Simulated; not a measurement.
# Sn4Cd2, r2SCAN: a self-consistent calculation at fixed positions

Program: an electronic-structure code (development build), plane waves with its own PAW datasets. The cell is a known structure type with other elements put in, at an estimated volume. It was generated, and needn't be a real material.

## Input

Lengths are in Å, energies in eV and positions fractional. Keys for the starting density, mixing and convergence are left out.

```yaml
crystal:
  lattice:
    - [0.0, 0.0, 5.652876]
    - [3.470887, -3.470887, 2.826438]
    - [3.470887, 3.470887, -2.826438]
  atoms:
    - { symbol: Sn, position: [0.66112, 0.5, 0.82224] }
    - { symbol: Sn, position: [0.16112, 0.17776, 0.5] }
    - { symbol: Sn, position: [0.33888, 0.5, 0.17776] }
    - { symbol: Sn, position: [0.83888, 0.82224, 0.5] }
    - { symbol: Cd, position: [0.25, 0.0, 0.0] }
    - { symbol: Cd, position: [0.75, 0.0, 0.0] }
kpoints:
  mp_grid: { grid: [4, 4, 4], shift: [0.0, 0.5, 0.5] }
magnetization:
  spin_polarized: false
scf:
  occupations: { method: fermi_dirac }
  lower_state_search: "off"
hamiltonian:
  pseudopotentials: { kind: paw }
  xc: r2scan
basis:
  ecutwfc: 500
```

## Result

- Free energy: -40688.9801 eV per cell, -6781.4967 eV per atom (its zero depends on the PAW datasets)
- Energy extrapolated to zero smearing: -40688.9474 eV per cell
- Valence electrons: 96
- k-points at the start of the run: 11
- Spin: not polarised

Electrons near each atom are the smooth valence density's integral over a sphere (radii in Å: Sn 1.40, Cd 1.40). The spheres may overlap, only waves up to 11 Å⁻¹ are summed, and the values aren't ionic charges.

| Atom | Electrons |
|---|---|
| Sn 1 | 12.23 |
| Sn 2 | 12.23 |
| Sn 3 | 12.23 |
| Sn 4 | 12.23 |
| Cd 5 | 18.96 |
| Cd 6 | 18.96 |

Long-wave Fourier components of the smooth valence density, as its integral over the cell times exp(-iG·r), in electrons:

| h k l | d, Å | Re | Im |
|---|---|---|---|
| 0 0 1 | 4.909 | 21.4 | 0.00 |
| 0 1 0 | 4.909 | 21.4 | 0.00 |
| 0 1 1 | 3.471 | 13.4 | 0.00 |
| 0 1 -1 | 3.471 | 13.4 | 0.00 |
| 2 1 -1 | 2.826 | 5.07 | 0.00 |
| 1 0 1 | 2.721 | -22.7 | 0.00 |
| 1 0 -2 | 2.721 | 22.7 | 0.00 |
| 1 1 1 | 2.721 | 22.7 | 0.00 |
| 1 1 -2 | 2.721 | -22.7 | 0.00 |
| 1 2 0 | 2.721 | -22.7 | 0.00 |
| 1 2 -1 | 2.721 | 22.7 | 0.00 |
| 1 -1 0 | 2.721 | 22.7 | 0.00 |
| 1 -1 -1 | 2.721 | -22.7 | 0.00 |
| 0 0 2 | 2.454 | 28.1 | 0.00 |

This state isn't known to be the ground state.
